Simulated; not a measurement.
# NbCrF6, r2SCAN +U: a self-consistent calculation at fixed positions

Program: an electronic-structure code (development build), plane waves with its own PAW datasets. The cell is strained, with displaced atoms. It was generated, and needn't be a real material.

## Input

Lengths are in Å, energies in eV and positions fractional. Keys for the starting density, mixing and convergence are left out.

```yaml
crystal:
  lattice:
    - [0.065404, 5.597698, -0.027028]
    - [5.648509, 0.065404, -0.061773]
    - [2.904081, 2.85217, -4.195329]
  atoms:
    - { symbol: Nb, position: [0.012042, 0.996346, 0.989585] }
    - { symbol: Cr, position: [0.498936, 0.500854, 0.003595] }
    - { symbol: F, position: [0.251986, 0.251302, 0.992888] }
    - { symbol: F, position: [0.251157, 0.757745, 0.00058] }
    - { symbol: F, position: [0.746936, 0.755047, 0.008369] }
    - { symbol: F, position: [0.758834, 0.243562, 0.009592] }
    - { symbol: F, position: [0.222083, 0.223188, 0.56868] }
    - { symbol: F, position: [0.774348, 0.793031, 0.426536] }
kpoints:
  mp_grid: { grid: [4, 4, 4], shift: [0.0, 0.0, 0.5] }
magnetization:
  spin_polarized: true
scf:
  occupations: { method: cold, width: 0.0188 }
hamiltonian:
  pseudopotentials: { kind: paw }
  xc: r2scan
  hubbard:
    projectors: all-electron-ortho-atomic
    sites: [{ species: Cr, l: d, u: 4.22, j: 0.48 }]
basis:
  ecutwfc: 500
```

## Result

- Free energy: -12809.9261 eV per cell, -1601.2408 eV per atom (its zero depends on the PAW datasets)
- Energy extrapolated to zero smearing: -12809.9261 eV per cell
- Valence electrons: 69
- k-points at the start of the run: 32
- Spin: collinear
- Total spin moment of the cell: about 3.0 μB

Electrons near each atom are the smooth valence density's integral over a sphere (radii in Å: Nb 1.40, Cr 1.40, F 0.96). The spheres may overlap, only waves up to 11 Å⁻¹ are summed, and the values aren't ionic charges. The spin moments are the program's own, from other spheres that don't overlap.

| Atom | Electrons | Spin moment, μB |
|---|---|---|
| Nb 1 | 12.80 | -0.36 |
| Cr 2 | 13.12 | 3.14 |
| F 3 | 6.79 | -0.02 |
| F 4 | 6.86 | -0.04 |
| F 5 | 6.81 | -0.03 |
| F 6 | 6.81 | -0.03 |
| F 7 | 6.88 | 0.02 |
| F 8 | 6.83 | 0.02 |

Eigenvalues of the Hubbard occupation matrices (spin up; spin down):

- Cr 2 3d: 0.13 0.97 0.98 0.98 0.99; 0.02 0.02 0.05 0.05 0.11

Long-wave Fourier components of the smooth valence density, as its integral over the cell times exp(-iG·r), in electrons:

| h k l | d, Å | Re | Im |
|---|---|---|---|
| 0 1 1 | 4.717 | 1.80 | 0.92 |
| 1 0 1 | 4.660 | 2.61 | 0.12 |
| 0 1 0 | 4.621 | 1.43 | 0.11 |
| 1 0 0 | 4.620 | 0.09 | -0.69 |
| 0 0 1 | 4.150 | 33.3 | -0.31 |
| 1 1 1 | 4.021 | 31.4 | -1.00 |
| 1 -1 0 | 3.930 | 31.1 | 0.70 |
| 1 1 2 | 2.921 | 6.13 | -0.61 |
| 1 -1 -1 | 2.866 | 5.39 | -0.96 |
| 1 1 0 | 2.856 | 5.42 | -0.13 |
| 1 -1 1 | 2.841 | 6.02 | -0.19 |
| 0 2 1 | 2.823 | 4.51 | 0.38 |
| 2 0 1 | 2.798 | 4.46 | 0.75 |
| 0 1 2 | 2.506 | -7.97 | 1.41 |

This state isn't known to be the ground state.
